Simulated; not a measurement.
# SiLiGaMn2Sn2Sr2, a composed functional: a self-consistent calculation at fixed positions

Program: an electronic-structure code (development build), plane waves with its own PAW datasets. The cell is a stack of two films. It was generated, and needn't be a real material.

## Input

Lengths are in Å, energies in eV and positions fractional. Keys for the starting density, mixing and convergence are left out.

```yaml
crystal:
  lattice:
    - [4.610461, -0.166322, 0.080371]
    - [0.166322, -4.201275, -0.011124]
    - [0.207402, 0.028706, 11.401495]
  atoms:
    - { symbol: Si, position: [0.327758, 0.608939, 0.198773] }
    - { symbol: Li, position: [0.869765, 0.015812, 0.179286] }
    - { symbol: Ga, position: [0.844209, 0.500554, 0.063606] }
    - { symbol: Mn, position: [0.466697, 0.336111, 0.631809], spin: 4.5 }
    - { symbol: Mn, position: [0.968058, 0.768474, 0.635904], spin: -4.5 }
    - { symbol: Sn, position: [0.999771, 0.338971, 0.399359] }
    - { symbol: Sn, position: [0.525489, 0.807174, 0.864761] }
    - { symbol: Sr, position: [0.962655, 0.292565, 0.768027] }
    - { symbol: Sr, position: [0.403963, 0.757834, 0.471181] }
kpoints:
  mp_grid: { grid: [4, 4, 2], shift: [0.0, 0.0, 0.0] }
magnetization:
  spin_polarized: true
scf:
  occupations: { method: fermi_dirac }
hamiltonian:
  pseudopotentials: { kind: paw }
  xc: { exchange: r2scan, correlation: pbe }
basis:
  ecutwfc: 500
```

## Result

- Free energy: -31620.6514 eV per cell, -3513.4057 eV per atom (its zero depends on the PAW datasets)
- Energy extrapolated to zero smearing: -31620.5718 eV per cell
- Valence electrons: 98
- k-points at the start of the run: 20
- Spin: collinear
- Total spin moment of the cell: about 0.4 μB

Electrons near each atom are the smooth valence density's integral over a sphere (radii in Å: Si 1.40, Li 1.40, Ga 1.40, Mn 1.40, Sn 1.40, Sr 1.40). The spheres may overlap, only waves up to 11 Å⁻¹ are summed, and the values aren't ionic charges. The spin moments are the program's own, from other spheres that don't overlap.

| Atom | Electrons | Spin moment, μB |
|---|---|---|
| Si 1 | 2.88 | 0.01 |
| Li 2 | 2.69 | 0.01 |
| Ga 3 | 11.79 | 0.01 |
| Mn 4 | 14.12 | 3.94 |
| Mn 5 | 14.22 | -3.76 |
| Sn 6 | 12.24 | -0.02 |
| Sn 7 | 12.14 | 0.08 |
| Sr 8 | 8.38 | 0.00 |
| Sr 9 | 8.35 | -0.01 |

Long-wave Fourier components of the smooth valence density, as its integral over the cell times exp(-iG·r), in electrons:

| h k l | d, Å | Re | Im |
|---|---|---|---|
| 0 0 1 | 11.396 | -15.5 | 20.4 |
| 0 0 2 | 5.698 | 3.02 | -11.0 |
| 1 0 0 | 4.598 | 7.74 | 7.93 |
| 1 0 1 | 4.318 | -3.62 | 4.09 |
| 1 0 -1 | 4.212 | -2.99 | 22.2 |
| 0 1 0 | 4.192 | -18.1 | 3.94 |
| 0 1 -1 | 3.944 | 5.91 | 1.62 |
| 0 1 1 | 3.926 | -5.22 | 9.81 |
| 0 0 3 | 3.799 | 7.31 | -6.88 |
| 1 0 2 | 3.643 | 2.80 | -3.89 |
| 1 0 -2 | 3.517 | -7.81 | 6.52 |
| 0 1 -2 | 3.389 | -7.09 | -3.76 |
| 0 1 2 | 3.365 | -6.95 | 13.9 |
| 1 1 0 | 3.222 | -6.47 | -9.11 |

This state isn't known to be the ground state.
